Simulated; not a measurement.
# H6Ce2B2, PBE +U: a self-consistent calculation at fixed positions

Program: an electronic-structure code (development build), plane waves with its own PAW datasets. The cell is a known structure type with other elements put in, at an estimated volume. It was generated, and needn't be a real material.

## Input

Lengths are in Å, energies in eV and positions fractional. Keys for the starting density, mixing and convergence are left out.

```yaml
crystal:
  lattice:
    - [3.80370845, 0.0, 0.0]
    - [0.0, 3.80370845, 0.0]
    - [0.0, 0.0, 7.60741691]
  atoms:
    - { symbol: H, position: [0.0, 0.5, 0.25], spin: 0.0 }
    - { symbol: H, position: [0.0, 0.5, 0.75], spin: 0.0 }
    - { symbol: H, position: [0.5, 0.0, 0.25], spin: 0.0 }
    - { symbol: H, position: [0.5, 0.0, 0.75], spin: 0.0 }
    - { symbol: H, position: [0.5, 0.5, 0.0], spin: 0.0 }
    - { symbol: H, position: [0.5, 0.5, 0.5], spin: 0.0 }
    - { symbol: Ce, position: [0.0, 0.0, 0.0], spin: 1.0 }
    - { symbol: Ce, position: [0.0, 0.0, 0.5], spin: 1.0 }
    - { symbol: B, position: [0.5, 0.5, 0.25], spin: 0.0 }
    - { symbol: B, position: [0.5, 0.5, 0.75], spin: 0.0 }
kpoints:
  mp_grid: { grid: [5, 5, 3], shift: [0.0, 0.0, 0.5] }
magnetization:
  spin_polarized: true
scf:
  occupations: { method: gaussian, width: 0.0109 }
hamiltonian:
  pseudopotentials: { kind: paw }
  xc: pbe
  hubbard:
    projectors: all-electron-ortho-atomic
    sites: [{ species: Ce, l: f, u: 6.41, j: 0.85 }]
basis:
  ecutwfc: 420
```

## Result

- Free energy: -13553.1488 eV per cell, -1355.3149 eV per atom (its zero depends on the PAW datasets)
- Energy extrapolated to zero smearing: -13553.1487 eV per cell
- Valence electrons: 36
- k-points at the start of the run: 38 (the crystal's symmetry wasn't imposed)
- Spin: collinear
- Total spin moment of the cell: about 2.6 μB

Electrons near each atom are the smooth valence density's integral over a sphere (radii in Å: H 0.66, Ce 1.40, B 1.15). The spheres may overlap, only waves up to 11 Å⁻¹ are summed, and the values aren't ionic charges. The spin moments are the program's own, from other spheres that don't overlap.

| Atom | Electrons | Spin moment, μB |
|---|---|---|
| H 1 | 0.57 | 0.00 |
| H 2 | 0.57 | 0.00 |
| H 3 | 0.57 | 0.00 |
| H 4 | 0.57 | 0.00 |
| H 5 | 0.57 | 0.00 |
| H 6 | 0.57 | 0.00 |
| Ce 7 | 9.26 | 1.04 |
| Ce 8 | 9.26 | 1.04 |
| B 9 | 2.33 | 0.02 |
| B 10 | 2.33 | 0.02 |

Long-wave Fourier components of the smooth valence density, as its integral over the cell times exp(-iG·r), in electrons:

| h k l | d, Å | Re | Im |
|---|---|---|---|
| 0 0 2 | 3.804 | 7.41 | 0.00 |
| 0 1 0 | 3.804 | 7.46 | 0.00 |
| 1 0 0 | 3.804 | 7.46 | 0.00 |
| 0 1 2 | 2.690 | 8.35 | 0.00 |
| 0 1 -2 | 2.690 | 8.34 | 0.00 |
| 1 0 2 | 2.690 | 8.34 | 0.00 |
| 1 0 -2 | 2.690 | 8.35 | 0.00 |
| 1 1 0 | 2.690 | 8.39 | 0.00 |
| 1 -1 0 | 2.690 | 8.39 | 0.00 |
| 1 1 2 | 2.196 | 6.09 | 0.00 |
| 1 1 -2 | 2.196 | 6.09 | 0.00 |
| 1 -1 2 | 2.196 | 6.13 | 0.00 |
| 1 -1 -2 | 2.196 | 6.08 | 0.00 |
| 0 0 4 | 1.902 | 5.20 | 0.00 |

This state isn't known to be the ground state. An open f shell has many self-consistent states, and a run often ends in a higher one.
